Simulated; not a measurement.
# TlPd, revPBE +U: a self-consistent calculation at fixed positions

Program: an electronic-structure code (development build), plane waves with its own PAW datasets. The cell is a known structure type with other elements put in, then strained and with its atoms displaced. It was generated, and needn't be a real material.

## Input

Lengths are in Å, energies in eV and positions fractional. Keys for the starting density, mixing and convergence are left out.

```yaml
crystal:
  lattice:
    - [4.114518, 5.6e-05, 0.047007]
    - [5.6e-05, 4.516199, 0.070379]
    - [0.047007, 0.070379, 4.388114]
  atoms:
    - { symbol: Tl, position: [0.019909, 0.015959, 0.017959] }
    - { symbol: Pd, position: [0.523092, 0.475026, 0.522798] }
kpoints:
  mp_grid: { grid: [5, 4, 4], shift: [0.5, 0.0, 0.0] }
magnetization:
  spin_polarized: false
scf:
  occupations: { method: fermi_dirac }
  lower_state_search: "off"
hamiltonian:
  pseudopotentials: { kind: paw }
  xc: revpbe
  hubbard: { projectors: atomic, sites: [{ species: Pd, l: d, u_eff: 0.61 }] }
basis:
  ecutwfc: 420
```

## Result

- Free energy: -18431.4026 eV per cell, -9215.7013 eV per atom (its zero depends on the PAW datasets)
- Energy extrapolated to zero smearing: -18431.3598 eV per cell
- Valence electrons: 31
- k-points at the start of the run: 42
- Spin: not polarised

Electrons near each atom are the smooth valence density's integral over a sphere (radii in Å: Tl 1.40, Pd 1.40). The spheres may overlap, only waves up to 11 Å⁻¹ are summed, and the values aren't ionic charges.

| Atom | Electrons |
|---|---|
| Tl 1 | 11.08 |
| Pd 2 | 16.92 |

Eigenvalues of the Hubbard occupation matrices (for one spin):

- Pd 2 4d: 0.97 0.98 0.98 0.98 0.98

Long-wave Fourier components of the smooth valence density, as its integral over the cell times exp(-iG·r), in electrons:

| h k l | d, Å | Re | Im |
|---|---|---|---|
| 0 1 0 | 4.514 | -5.15 | -3.27 |
| 0 0 1 | 4.386 | -5.18 | 1.04 |
| 1 0 0 | 4.114 | -5.15 | 0.93 |
| 0 1 1 | 3.197 | 19.4 | -1.38 |
| 0 1 -1 | 3.097 | 18.6 | 3.65 |
| 1 -1 0 | 3.041 | 18.3 | -3.71 |
| 1 1 0 | 3.040 | 18.6 | -1.41 |
| 1 0 1 | 3.034 | 18.1 | -5.01 |
| 1 0 -1 | 2.968 | 18.4 | -0.10 |
| 1 1 1 | 2.544 | -4.65 | -0.56 |
| 1 -1 -1 | 2.505 | -4.27 | 2.06 |
| 1 -1 1 | 2.494 | -3.45 | 3.50 |
| 1 1 -1 | 2.455 | -4.25 | -2.11 |
| 0 2 0 | 2.257 | 13.1 | 1.79 |

This state isn't known to be the ground state.
